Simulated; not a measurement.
# Sm2S2, PBE +U: a self-consistent calculation at fixed positions

Program: an electronic-structure code (development build), plane waves with its own PAW datasets. The cell matches entry 1538686 of the Crystallography Open Database, at 1.030 times its volume per atom.

## Input

Lengths are in Å, energies in eV and positions fractional. Keys for the starting density, mixing and convergence are left out.

```yaml
crystal:
  lattice:
    - [0.0, 2.96925903, 2.96925903]
    - [5.93851806, 0.0, 5.93851806]
    - [2.96925903, 2.96925903, 0.0]
  atoms:
    - { symbol: Sm, position: [0.5, 0.25, 0.5], spin: 5.0 }
    - { symbol: Sm, position: [0.5, 0.75, 0.5], spin: 5.0 }
    - { symbol: S, position: [0.0, 0.0, 0.0], spin: 0.0 }
    - { symbol: S, position: [0.0, 0.5, 0.0], spin: 0.0 }
kpoints:
  mp_grid: { grid: [5, 3, 5], shift: [0.5, 0.5, 0.5] }
magnetization:
  spin_polarized: true
scf:
  occupations: { method: fermi_dirac }
  lower_state_search: "off"
hamiltonian:
  pseudopotentials: { kind: paw }
  xc: pbe
  hubbard:
    projectors: all-electron-ortho-atomic
    sites: [{ species: Sm, l: f, u_eff: 3.8 }]
basis:
  ecutwfc: 420
```

## Result

- Free energy: -18300.8996 eV per cell, -4575.2249 eV per atom (its zero depends on the PAW datasets)
- Energy extrapolated to zero smearing: -18300.8822 eV per cell
- Valence electrons: 44
- k-points at the start of the run: 24
- Spin: collinear
- Total spin moment of the cell: about 12.0 μB

Electrons near each atom are the smooth valence density's integral over a sphere (radii in Å: Sm 1.40, S 1.32). The spheres may overlap, only waves up to 11 Å⁻¹ are summed, and the values aren't ionic charges. The spin moments are the program's own, from other spheres that don't overlap.

| Atom | Electrons | Spin moment, μB |
|---|---|---|
| Sm 1 | 13.79 | 5.81 |
| Sm 2 | 13.79 | 5.81 |
| S 3 | 5.39 | -0.06 |
| S 4 | 5.39 | -0.06 |

Long-wave Fourier components of the smooth valence density, as its integral over the cell times exp(-iG·r), in electrons:

| h k l | d, Å | Re | Im |
|---|---|---|---|
| 0 0 1 | 3.429 | -13.2 | 0.00 |
| 0 2 0 | 3.429 | -13.2 | 0.00 |
| 1 0 0 | 3.429 | -13.2 | 0.00 |
| 1 2 1 | 3.429 | -13.2 | 0.00 |
| 0 2 1 | 2.969 | 22.9 | 0.00 |
| 1 0 1 | 2.969 | 22.9 | 0.00 |
| 1 2 0 | 2.969 | 22.9 | 0.00 |
| 0 2 -1 | 2.100 | 13.3 | 0.00 |
| 1 0 -1 | 2.100 | 13.3 | 0.00 |
| 1 2 2 | 2.100 | 13.4 | 0.00 |
| 1 4 1 | 2.100 | 13.4 | 0.00 |
| 1 -2 0 | 2.100 | 13.3 | 0.00 |
| 2 2 1 | 2.100 | 13.4 | 0.00 |
| 0 2 2 | 1.790 | -7.86 | 0.00 |

This state isn't known to be the ground state. An open f shell has many self-consistent states, and a run often ends in a higher one.
